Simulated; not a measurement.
# Si2Cu2Er2, a composed functional +U: a self-consistent calculation at fixed positions

Program: an electronic-structure code (development build), plane waves with its own PAW datasets. The cell is strained, with displaced atoms. It was generated, and needn't be a real material.

## Input

Lengths are in Å, energies in eV and positions fractional. Keys for the starting density, mixing and convergence are left out.

```yaml
crystal:
  lattice:
    - [4.124671, 0.037656, 0.047635]
    - [-2.029724, 3.672048, -0.017083]
    - [0.084206, 0.013746, 7.393211]
  atoms:
    - { symbol: Si, position: [0.298796, 0.642497, 0.755626] }
    - { symbol: Si, position: [0.621066, 0.304127, 0.218687] }
    - { symbol: Cu, position: [0.318338, 0.598919, 0.204875] }
    - { symbol: Cu, position: [0.704094, 0.345922, 0.749233] }
    - { symbol: Er, position: [0.957915, 0.960556, 0.041201] }
    - { symbol: Er, position: [0.069587, 0.042109, 0.492655] }
kpoints:
  mp_grid: { grid: [5, 5, 3], shift: [0.0, 0.0, 0.5] }
magnetization:
  spin_polarized: false
scf:
  occupations: { method: fermi_dirac, width: 0.0334 }
hamiltonian:
  pseudopotentials: { kind: paw }
  xc: { exchange: { pbe: 0.77, slater: 0.23 }, correlation: pbesol }
  hubbard:
    projectors: all-electron-ortho-atomic
    sites:
      - { species: Cu, l: d, u: 2.48, j: 0.97 }
      - { species: Er, l: f, u: 7.71, j: 0.63 }
basis:
  ecutwfc: 420
```

## Result

- Free energy: -38527.0048 eV per cell, -6421.1675 eV per atom (its zero depends on the PAW datasets)
- Energy extrapolated to zero smearing: -38526.9986 eV per cell
- Valence electrons: 90
- k-points at the start of the run: 38
- Spin: not polarised

Electrons near each atom are the smooth valence density's integral over a sphere (radii in Å: Si 1.40, Cu 1.40, Er 1.40). The spheres may overlap, only waves up to 11 Å⁻¹ are summed, and the values aren't ionic charges.

| Atom | Electrons |
|---|---|
| Si 1 | 3.40 |
| Si 2 | 3.66 |
| Cu 3 | 18.95 |
| Cu 4 | 18.71 |
| Er 5 | 20.31 |
| Er 6 | 20.10 |

Eigenvalues of the Hubbard occupation matrices (for one spin):

- Cu 3 3d: 0.96 0.96 0.97 0.97 0.98
- Cu 4 3d: 0.96 0.96 0.97 0.98 0.98
- Er 5 4f: 0.00 0.97 0.98 0.99 0.99 0.99 1.00
- Er 6 4f: 0.00 0.98 0.99 0.99 1.00 1.00 1.00

Long-wave Fourier components of the smooth valence density, as its integral over the cell times exp(-iG·r), in electrons:

| h k l | d, Å | Re | Im |
|---|---|---|---|
| 0 0 1 | 7.392 | 5.13 | -5.35 |
| 0 0 2 | 3.696 | -1.92 | -15.9 |
| 0 1 0 | 3.690 | 8.26 | -4.42 |
| 1 0 0 | 3.627 | 17.7 | -2.31 |
| 1 -1 0 | 3.573 | 17.7 | 0.53 |
| 0 1 1 | 3.306 | 15.4 | 8.32 |
| 0 1 -1 | 3.297 | -23.3 | 11.7 |
| 1 0 1 | 3.285 | -26.3 | 4.58 |
| 1 -1 1 | 3.240 | 22.4 | -4.71 |
| 1 0 -1 | 3.229 | 23.2 | 8.66 |
| 1 -1 -1 | 3.194 | -24.6 | 18.3 |
| 1 0 2 | 2.618 | 28.4 | -6.99 |
| 0 1 2 | 2.616 | 47.4 | 4.90 |
| 0 1 -2 | 2.607 | 35.7 | 3.10 |

This state isn't known to be the ground state.
